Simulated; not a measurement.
# Lu2N2, PBE: a self-consistent calculation at fixed positions

Program: an electronic-structure code (development build), plane waves with its own PAW datasets. The cell is strained, with displaced atoms. It was generated, and needn't be a real material.

## Input

Lengths are in Å, energies in eV and positions fractional. Keys for the starting density, mixing and convergence are left out.

```yaml
crystal:
  lattice:
    - [-2.340225, 0.025023, 2.344105]
    - [2.303315, -0.002328, 2.307195]
    - [-0.027351, 4.634331, 0.022695]
  atoms:
    - { symbol: Lu, position: [0.017912, 0.957594, 0.997633] }
    - { symbol: Lu, position: [0.482289, 0.475324, 0.473127] }
    - { symbol: "N", position: [0.011209, 0.981218, 0.474269] }
    - { symbol: "N", position: [0.469857, 0.508906, 0.017735] }
kpoints:
  mp_grid: { grid: [5, 6, 4], shift: [0.5, 0.5, 0.5] }
magnetization:
  spin_polarized: false
scf:
  occupations: { method: gaussian, width: 0.0118 }
  lower_state_search: "off"
hamiltonian:
  pseudopotentials: { kind: paw }
  xc: pbe
basis:
  ecutwfc: 420
```

## Result

- Free energy: -30239.2915 eV per cell, -7559.8229 eV per atom (its zero depends on the PAW datasets)
- Energy extrapolated to zero smearing: -30239.2915 eV per cell
- Valence electrons: 60
- k-points at the start of the run: 60
- Spin: not polarised

Electrons near each atom are the smooth valence density's integral over a sphere (radii in Å: Lu 1.40, N 1.02). The spheres may overlap, only waves up to 11 Å⁻¹ are summed, and the values aren't ionic charges.

| Atom | Electrons |
|---|---|
| Lu 1 | 23.39 |
| Lu 2 | 23.37 |
| N 3 | 4.98 |
| N 4 | 5.02 |

Long-wave Fourier components of the smooth valence density, as its integral over the cell times exp(-iG·r), in electrons:

| h k l | d, Å | Re | Im |
|---|---|---|---|
| 0 0 1 | 4.634 | 0.32 | -4.43 |
| 1 0 0 | 3.312 | 0.05 | -5.07 |
| 0 1 0 | 3.260 | -0.44 | 2.63 |
| 1 0 1 | 2.714 | 25.3 | 2.36 |
| 1 0 -1 | 2.675 | 25.8 | -3.18 |
| 0 1 -1 | 2.668 | 25.2 | 3.73 |
| 0 1 1 | 2.665 | 24.4 | 9.21 |
| 1 1 0 | 2.325 | 33.6 | 6.49 |
| 1 -1 0 | 2.321 | 33.1 | -5.78 |
| 0 0 2 | 2.317 | 33.2 | 5.43 |
| 1 1 1 | 2.086 | 1.10 | -3.70 |
| 1 -1 1 | 2.085 | -0.77 | -5.85 |
| 1 1 -1 | 2.070 | -0.09 | 1.33 |
| 1 -1 -1 | 2.066 | -0.71 | -0.66 |

This state isn't known to be the ground state.
